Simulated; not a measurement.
# ScS2, PBE0: a self-consistent calculation at fixed positions

Program: an electronic-structure code (development build), plane waves with its own PAW datasets. The cell is a known structure type with other elements put in, at an estimated volume. It was generated, and needn't be a real material.

## Input

Lengths are in Å, energies in eV and positions fractional. Keys for the starting density, mixing and convergence are left out.

```yaml
crystal:
  lattice:
    - [3.256461, 0.0, 0.0]
    - [-1.628231, 2.82018, 0.0]
    - [-1.628231, 0.94006, 6.304264]
  atoms:
    - { symbol: Sc, position: [0.0, 0.0, 0.0] }
    - { symbol: S, position: [0.2516, 0.7484, 0.7548] }
    - { symbol: S, position: [0.4151, 0.5849, 0.2453] }
kpoints:
  mp_grid: { grid: [4, 4, 2], shift: [0, 0, 0] }
magnetization:
  spin_polarized: false
scf:
  occupations: { method: fermi_dirac, width: 0.0735 }
hamiltonian:
  pseudopotentials: { kind: paw }
  xc: pbe0
basis:
  ecutwfc: 420
```

## Result

The hybrid ran on the mesh above. Its free energy and density were then corrected to a 6×6×3 mesh, by adding the change that a PBE run showed between the two meshes.

- Free energy: -3944.0231 eV per cell, -1314.6744 eV per atom (its zero depends on the PAW datasets)
- Valence electrons: 23
- k-points at the start of the run: 14
- Spin: not polarised

Electrons near each atom are the smooth valence density's integral over a sphere (radii in Å: Sc 1.40, S 1.32). The spheres may overlap, only waves up to 11 Å⁻¹ are summed, and the values aren't ionic charges.

| Atom | Electrons |
|---|---|
| Sc 1 | 10.09 |
| S 2 | 5.37 |
| S 3 | 5.37 |

Long-wave Fourier components of the smooth valence density, as its integral over the cell times exp(-iG·r), in electrons:

| h k l | d, Å | Re | Im |
|---|---|---|---|
| 0 0 1 | 6.304 | 9.65 | 0.00 |
| 0 0 2 | 3.152 | 0.88 | 0.00 |
| 0 1 0 | 2.789 | 3.95 | 3.52 |
| 1 0 0 | 2.789 | 3.95 | -3.52 |
| 1 -1 -1 | 2.789 | 3.94 | 3.53 |
| 0 1 1 | 2.703 | 4.64 | 2.03 |
| 1 0 -1 | 2.703 | 4.64 | -2.03 |
| 1 -1 0 | 2.703 | 4.63 | 2.03 |
| 0 1 -1 | 2.422 | 5.88 | -1.14 |
| 1 0 1 | 2.422 | 5.88 | 1.14 |
| 1 -1 -2 | 2.422 | 5.87 | -1.15 |
| 0 1 2 | 2.261 | 5.86 | -1.77 |
| 1 0 -2 | 2.261 | 5.86 | 1.77 |
| 1 -1 1 | 2.261 | 5.85 | -1.78 |

This state isn't known to be the ground state.
